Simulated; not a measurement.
# W2Fe2O8, PBE +U: a self-consistent calculation at fixed positions

Program: an electronic-structure code (development build), plane waves with its own PAW datasets. The cell matches entry 9000223 of the Crystallography Open Database, at 0.995 times its volume per atom.

## Input

Lengths are in Å, energies in eV and positions fractional. Keys for the starting density, mixing and convergence are left out.

```yaml
crystal:
  lattice:
    - [4.74513687, 0.0, 0.0]
    - [0.0, 5.71053711, 0.0]
    - [-0.00692852, 0.0, 4.95978118]
  atoms:
    - { symbol: W, position: [0.0, 0.1808, 0.25] }
    - { symbol: W, position: [0.0, 0.8192, 0.75] }
    - { symbol: Fe, position: [0.5, 0.3215, 0.75] }
    - { symbol: Fe, position: [0.5, 0.6785, 0.25] }
    - { symbol: O, position: [0.2167, 0.1017, 0.5833] }
    - { symbol: O, position: [0.7833, 0.1017, 0.9167] }
    - { symbol: O, position: [0.7833, 0.8983, 0.4167] }
    - { symbol: O, position: [0.2167, 0.8983, 0.0833] }
    - { symbol: O, position: [0.2583, 0.39, 0.09] }
    - { symbol: O, position: [0.7417, 0.39, 0.41] }
    - { symbol: O, position: [0.7417, 0.61, 0.91] }
    - { symbol: O, position: [0.2583, 0.61, 0.59] }
kpoints:
  mp_grid: { grid: [4, 3, 4], shift: [0.0, 0.5, 0.0] }
magnetization:
  spin_polarized: true
scf:
  occupations: { method: fermi_dirac }
hamiltonian:
  pseudopotentials: { kind: paw }
  xc: pbe
  hubbard:
    projectors: all-electron-ortho-atomic
    sites:
      - { species: Fe, l: d, u_eff: 3.3 }
      - { species: W, l: d, u_eff: 0.91 }
basis:
  ecutwfc: 420
```

## Result

- Free energy: -34267.0111 eV per cell, -2855.5843 eV per atom (its zero depends on the PAW datasets)
- Energy extrapolated to zero smearing: -34267.0102 eV per cell
- Valence electrons: 108
- k-points at the start of the run: 26 (the crystal's symmetry wasn't imposed)
- Spin: collinear
- Total spin moment of the cell: about 0.0 μB

Electrons near each atom are the smooth valence density's integral over a sphere (radii in Å: W 1.40, Fe 1.40, O 0.95). The spheres may overlap, only waves up to 11 Å⁻¹ are summed, and the values aren't ionic charges. The spin moments are the program's own, from other spheres that don't overlap.

| Atom | Electrons | Spin moment, μB |
|---|---|---|
| W 1 | 12.99 | -0.01 |
| W 2 | 12.99 | 0.01 |
| Fe 3 | 15.55 | -3.33 |
| Fe 4 | 15.55 | 3.33 |
| O 5 | 5.77 | -0.01 |
| O 6 | 5.76 | -0.01 |
| O 7 | 5.76 | 0.01 |
| O 8 | 5.77 | 0.01 |
| O 9 | 5.72 | -0.01 |
| O 10 | 5.73 | 0.00 |
| O 11 | 5.73 | 0.00 |
| O 12 | 5.72 | 0.01 |

Long-wave Fourier components of the smooth valence density, as the integral over the cell of the density times exp(-iG·r), in electrons:

| h k l | d, Å | Re | Im |
|---|---|---|---|
| 0 1 0 | 5.710 | -2.22 | 0.00 |
| 1 0 0 | 4.745 | -3.38 | 0.01 |
| 0 1 1 | 3.745 | 5.85 | 0.00 |
| 0 1 -1 | 3.745 | -5.85 | 0.00 |
| 1 1 0 | 3.650 | 22.0 | 0.05 |
| 1 -1 0 | 3.650 | 22.0 | 0.05 |
| 1 1 -1 | 2.941 | 30.7 | -0.03 |
| 1 -1 -1 | 2.941 | -30.7 | 0.03 |
| 1 1 1 | 2.938 | -31.8 | 0.03 |
| 1 -1 1 | 2.938 | 31.8 | -0.03 |
| 0 2 0 | 2.855 | -14.2 | 0.00 |
| 0 0 2 | 2.480 | -16.9 | -0.01 |
| 0 2 1 | 2.474 | -8.77 | 0.00 |
| 0 2 -1 | 2.474 | 8.77 | 0.00 |

This state isn't known to be the ground state.
